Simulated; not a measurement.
# RhMn3C, PBEsol with spin-orbit coupling: a self-consistent calculation at fixed positions

Program: an electronic-structure code (development build), plane waves with its own PAW datasets. The cell is a known structure type with other elements put in, then strained and with its atoms displaced. It was generated, and needn't be a real material.

## Input

Lengths are in Å, energies in eV and positions fractional. Keys for the starting density, mixing and convergence are left out.

```yaml
crystal:
  lattice:
    - [3.864685, 0.089958, 0.008625]
    - [0.089958, 3.861605, 0.046498]
    - [0.008625, 0.046498, 4.014141]
  atoms:
    - { symbol: Rh, position: [0.045338, 0.991626, 0.993157] }
    - { symbol: Mn, position: [0.962889, 0.520509, 0.510243] }
    - { symbol: Mn, position: [0.497216, 0.035037, 0.520853] }
    - { symbol: Mn, position: [0.484001, 0.453824, 0.987012] }
    - { symbol: C, position: [0.50822, 0.526878, 0.468397] }
kpoints:
  mp_grid: { grid: [5, 5, 5], shift: [0.0, 0.0, 0.5] }
magnetization:
  noncollinear: true
  spin_orbit: true
scf:
  occupations: { method: fermi_dirac }
hamiltonian:
  pseudopotentials: { kind: paw_fr }
  xc: pbesol
basis:
  ecutwfc: 420
```

## Result

- Free energy: -18192.6526 eV per cell, -3638.5305 eV per atom (its zero depends on the PAW datasets)
- Energy extrapolated to zero smearing: -18192.5201 eV per cell
- Valence electrons: 66
- k-points at the start of the run: 63
- Spin: spinor wavefunctions, with every site's spin moment under 0.01 μB

Electrons near each atom are the smooth valence density's integral over a sphere (radii in Å: Rh 1.40, Mn 1.40, C 1.06). The spheres may overlap, only waves up to 11 Å⁻¹ are summed, and the values aren't ionic charges.

| Atom | Electrons |
|---|---|
| Rh 1 | 16.18 |
| Mn 2 | 15.13 |
| Mn 3 | 15.10 |
| Mn 4 | 14.93 |
| C 5 | 4.22 |

Long-wave Fourier components of the smooth valence density, as its integral over the cell times exp(-iG·r), in electrons:

| h k l | d, Å | Re | Im |
|---|---|---|---|
| 0 0 1 | 4.013 | -1.89 | 3.33 |
| 1 0 0 | 3.861 | -2.77 | -2.05 |
| 0 1 0 | 3.858 | -1.67 | -3.33 |
| 0 1 1 | 2.814 | 3.34 | -1.07 |
| 1 1 0 | 2.795 | 1.41 | 1.94 |
| 1 0 1 | 2.788 | 2.15 | -6.71 |
| 1 0 -1 | 2.778 | 1.94 | -5.43 |
| 0 1 -1 | 2.749 | 2.23 | -2.47 |
| 1 -1 0 | 2.668 | 2.16 | -10.5 |
| 1 1 1 | 2.315 | 30.5 | -0.03 |
| 1 1 -1 | 2.273 | 30.8 | 1.89 |
| 1 -1 -1 | 2.236 | 28.8 | 1.49 |
| 1 -1 1 | 2.208 | 29.9 | -0.25 |
| 0 0 2 | 2.007 | 29.7 | -0.62 |

This state isn't known to be the ground state.
